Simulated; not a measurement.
# Rb2Cu2Sb2S6, a composed functional: a self-consistent calculation at fixed positions

Program: an electronic-structure code (development build), plane waves with its own PAW datasets. The cell is disordered. It was generated, and needn't be a real material.

## Input

Lengths are in Å, energies in eV and positions fractional. Keys for the starting density, mixing and convergence are left out.

```yaml
crystal:
  lattice:
    - [6.658161, -1.311159, -0.756583]
    - [-0.063329, 7.009436, -0.183447]
    - [-1.437047, -0.492215, 7.564804]
  atoms:
    - { symbol: Rb, position: [0.718972, 0.08119, 0.418544] }
    - { symbol: Rb, position: [0.306494, 0.332817, 0.537258] }
    - { symbol: Cu, position: [0.359922, 0.677406, 0.900104] }
    - { symbol: Cu, position: [0.929396, 0.154473, 0.056958] }
    - { symbol: Sb, position: [0.209911, 0.893746, 0.149638] }
    - { symbol: Sb, position: [0.842482, 0.485508, 0.826767] }
    - { symbol: S, position: [0.619513, 0.76784, 0.691042] }
    - { symbol: S, position: [0.394831, 0.130254, 0.928416] }
    - { symbol: S, position: [0.617125, 0.470573, 0.108797] }
    - { symbol: S, position: [0.019216, 0.534031, 0.210854] }
    - { symbol: S, position: [0.012045, 0.925641, 0.786095] }
    - { symbol: S, position: [0.079913, 0.828141, 0.456279] }
kpoints:
  mp_grid: { grid: [3, 3, 3], shift: [0.5, 0.5, 0.5] }
magnetization:
  spin_polarized: false
scf:
  occupations: { method: fermi_dirac, width: 0.0165 }
  lower_state_search: "off"
hamiltonian:
  pseudopotentials: { kind: paw }
  xc: { exchange: rpw86, correlation: lda }
basis:
  ecutwfc: 420
```

## Result

- Free energy: -38846.8127 eV per cell, -3237.2344 eV per atom (its zero depends on the PAW datasets)
- Energy extrapolated to zero smearing: -38846.8096 eV per cell
- Valence electrons: 122
- k-points at the start of the run: 14
- Spin: not polarised

Electrons near each atom are the smooth valence density's integral over a sphere (radii in Å: Rb 1.40, Cu 1.40, Sb 1.40, S 1.32). The spheres may overlap, only waves up to 11 Å⁻¹ are summed, and the values aren't ionic charges.

| Atom | Electrons |
|---|---|
| Rb 1 | 7.46 |
| Rb 2 | 7.47 |
| Cu 3 | 18.06 |
| Cu 4 | 18.10 |
| Sb 5 | 12.95 |
| Sb 6 | 12.86 |
| S 7 | 5.15 |
| S 8 | 5.11 |
| S 9 | 5.04 |
| S 10 | 5.17 |
| S 11 | 5.10 |
| S 12 | 5.15 |

Long-wave Fourier components of the smooth valence density, as its integral over the cell times exp(-iG·r), in electrons:

| h k l | d, Å | Re | Im |
|---|---|---|---|
| 0 0 1 | 7.326 | 35.9 | 5.87 |
| 0 1 0 | 6.794 | 3.32 | 6.72 |
| 1 0 0 | 6.380 | 14.0 | -7.22 |
| 1 0 -1 | 5.749 | 11.9 | 7.14 |
| 0 1 -1 | 5.407 | 8.55 | 20.3 |
| 1 -1 0 | 5.306 | -10.1 | 6.23 |
| 0 1 1 | 4.643 | -12.0 | -14.4 |
| 1 -1 -1 | 4.598 | -6.60 | 4.50 |
| 1 0 1 | 4.220 | 3.73 | -16.2 |
| 1 1 -1 | 4.205 | 22.4 | -20.3 |
| 1 1 0 | 4.190 | 31.5 | -17.7 |
| 1 -1 1 | 4.049 | -14.9 | 12.1 |
| 1 0 -2 | 3.696 | -1.56 | 7.27 |
| 0 0 2 | 3.663 | 12.3 | 4.07 |

This state isn't known to be the ground state.
